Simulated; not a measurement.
# PIr2, r2SCAN: a self-consistent calculation at fixed positions

Program: an electronic-structure code (development build), plane waves with its own PAW datasets. The cell matches entry 1539075 of the Crystallography Open Database, at 0.995 times its volume per atom.

## Input

Lengths are in Å, energies in eV and positions fractional. Keys for the starting density, mixing and convergence are left out.

```yaml
crystal:
  lattice:
    - [0.0, 2.76726413, 2.76726413]
    - [2.76726413, 0.0, 2.76726413]
    - [2.76726413, 2.76726413, 0.0]
  atoms:
    - { symbol: P, position: [0.0, 0.0, 0.0] }
    - { symbol: Ir, position: [0.25, 0.25, 0.25] }
    - { symbol: Ir, position: [0.75, 0.75, 0.75] }
kpoints:
  mp_grid: { grid: [6, 6, 6], shift: [0.0, 0.0, 0.0] }
magnetization:
  spin_polarized: false
scf:
  occupations: { method: fermi_dirac }
  lower_state_search: "off"
hamiltonian:
  pseudopotentials: { kind: paw }
  xc: r2scan
basis:
  ecutwfc: 500
```

## Result

- Free energy: -24658.0297 eV per cell, -8219.3432 eV per atom (its zero depends on the PAW datasets)
- Energy extrapolated to zero smearing: -24658.0118 eV per cell
- Valence electrons: 39
- k-points at the start of the run: 16
- Spin: not polarised

Electrons near each atom are the smooth valence density's integral over a sphere (radii in Å: P 1.39, Ir 1.40). The spheres may overlap, only waves up to 11 Å⁻¹ are summed, and the values aren't ionic charges.

| Atom | Electrons |
|---|---|
| P 1 | 5.77 |
| Ir 2 | 16.39 |
| Ir 3 | 16.39 |

Long-wave Fourier components of the smooth valence density, as its integral over the cell times exp(-iG·r), in electrons:

| h k l | d, Å | Re | Im |
|---|---|---|---|
| 0 0 1 | 3.195 | 1.95 | 0.00 |
| 0 1 0 | 3.195 | 1.95 | 0.00 |
| 1 0 0 | 3.195 | 1.95 | 0.00 |
| 1 1 1 | 3.195 | 1.95 | 0.00 |
| 0 1 1 | 2.767 | -16.9 | 0.00 |
| 1 0 1 | 2.767 | -16.9 | 0.00 |
| 1 1 0 | 2.767 | -16.9 | 0.00 |
| 0 1 -1 | 1.957 | 11.2 | 0.00 |
| 1 0 -1 | 1.957 | 11.2 | 0.00 |
| 1 1 2 | 1.957 | 11.2 | 0.00 |
| 1 2 1 | 1.957 | 11.2 | 0.00 |
| 1 -1 0 | 1.957 | 11.2 | 0.00 |
| 2 1 1 | 1.957 | 11.2 | 0.00 |
| 0 1 2 | 1.669 | -0.20 | 0.00 |

This state isn't known to be the ground state.
